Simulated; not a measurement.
# La8Be2, a composed functional: a self-consistent calculation at fixed positions

Program: an electronic-structure code (development build), plane waves with its own PAW datasets. The cell is a known structure type with other elements put in, at an estimated volume. It was generated, and needn't be a real material.

## Input

Lengths are in Å, energies in eV and positions fractional. Keys for the starting density, mixing and convergence are left out.

```yaml
crystal:
  lattice:
    - [-4.363554, 4.363554, 3.896831]
    - [4.363554, -4.363554, 3.896831]
    - [4.363554, 4.363554, -3.896831]
  atoms:
    - { symbol: La, position: [0.352, 0.795, 0.557] }
    - { symbol: La, position: [0.795, 0.738, 0.443] }
    - { symbol: La, position: [0.738, 0.795, 0.943] }
    - { symbol: La, position: [0.795, 0.352, 0.057] }
    - { symbol: La, position: [0.648, 0.205, 0.443] }
    - { symbol: La, position: [0.205, 0.648, 0.943] }
    - { symbol: La, position: [0.262, 0.205, 0.057] }
    - { symbol: La, position: [0.205, 0.262, 0.557] }
    - { symbol: Be, position: [0.125, 0.875, 0.25] }
    - { symbol: Be, position: [0.875, 0.125, 0.75] }
kpoints:
  mp_grid: { grid: [2, 2, 2], shift: [0, 0, 0] }
magnetization:
  spin_polarized: false
scf:
  occupations: { method: fermi_dirac }
hamiltonian:
  pseudopotentials: { kind: paw }
  xc:
    exchange: hjs_pbesol
    correlation: pbesol
    exx: { coeff: 0.274, omega: 0.188 }
basis:
  ecutwfc: 420
```

## Result

The hybrid ran on the mesh above. Its free energy and density were then corrected to a 3×3×3 mesh, by adding the change that a PBEsol run showed between the two meshes.

- Free energy: -49717.0588 eV per cell, -4971.7059 eV per atom (its zero depends on the PAW datasets)
- Valence electrons: 92
- k-points at the start of the run: 4
- Spin: not polarised

Electrons near each atom are the smooth valence density's integral over a sphere (radii in Å: La 1.40, Be 1.31). The spheres may overlap, only waves up to 11 Å⁻¹ are summed, and the values aren't ionic charges.

| Atom | Electrons |
|---|---|
| La 1 | 8.29 |
| La 2 | 8.29 |
| La 3 | 8.29 |
| La 4 | 8.29 |
| La 5 | 8.29 |
| La 6 | 8.29 |
| La 7 | 8.29 |
| La 8 | 8.29 |
| Be 9 | 1.97 |
| Be 10 | 1.97 |

Long-wave Fourier components of the smooth valence density, as its integral over the cell times exp(-iG·r), in electrons:

| h k l | d, Å | Re | Im |
|---|---|---|---|
| 0 1 0 | 5.813 | 0.39 | 0.00 |
| 0 1 -1 | 5.813 | -0.39 | 0.00 |
| 1 0 0 | 5.813 | 0.39 | 0.00 |
| 1 0 -1 | 5.813 | 0.39 | 0.00 |
| 1 -1 1 | 4.364 | -8.86 | 0.00 |
| 1 -1 -1 | 4.364 | 8.86 | 0.00 |
| 0 1 1 | 3.490 | -9.67 | 0.00 |
| 0 1 -2 | 3.490 | 9.67 | 0.00 |
| 1 0 1 | 3.490 | 9.67 | 0.00 |
| 1 0 -2 | 3.490 | 9.67 | 0.00 |
| 1 -2 0 | 3.490 | 9.67 | 0.00 |
| 1 -2 1 | 3.490 | 9.67 | 0.00 |
| 2 -1 0 | 3.490 | 9.67 | 0.00 |
| 2 -1 -1 | 3.490 | -9.67 | 0.00 |

This state isn't known to be the ground state.
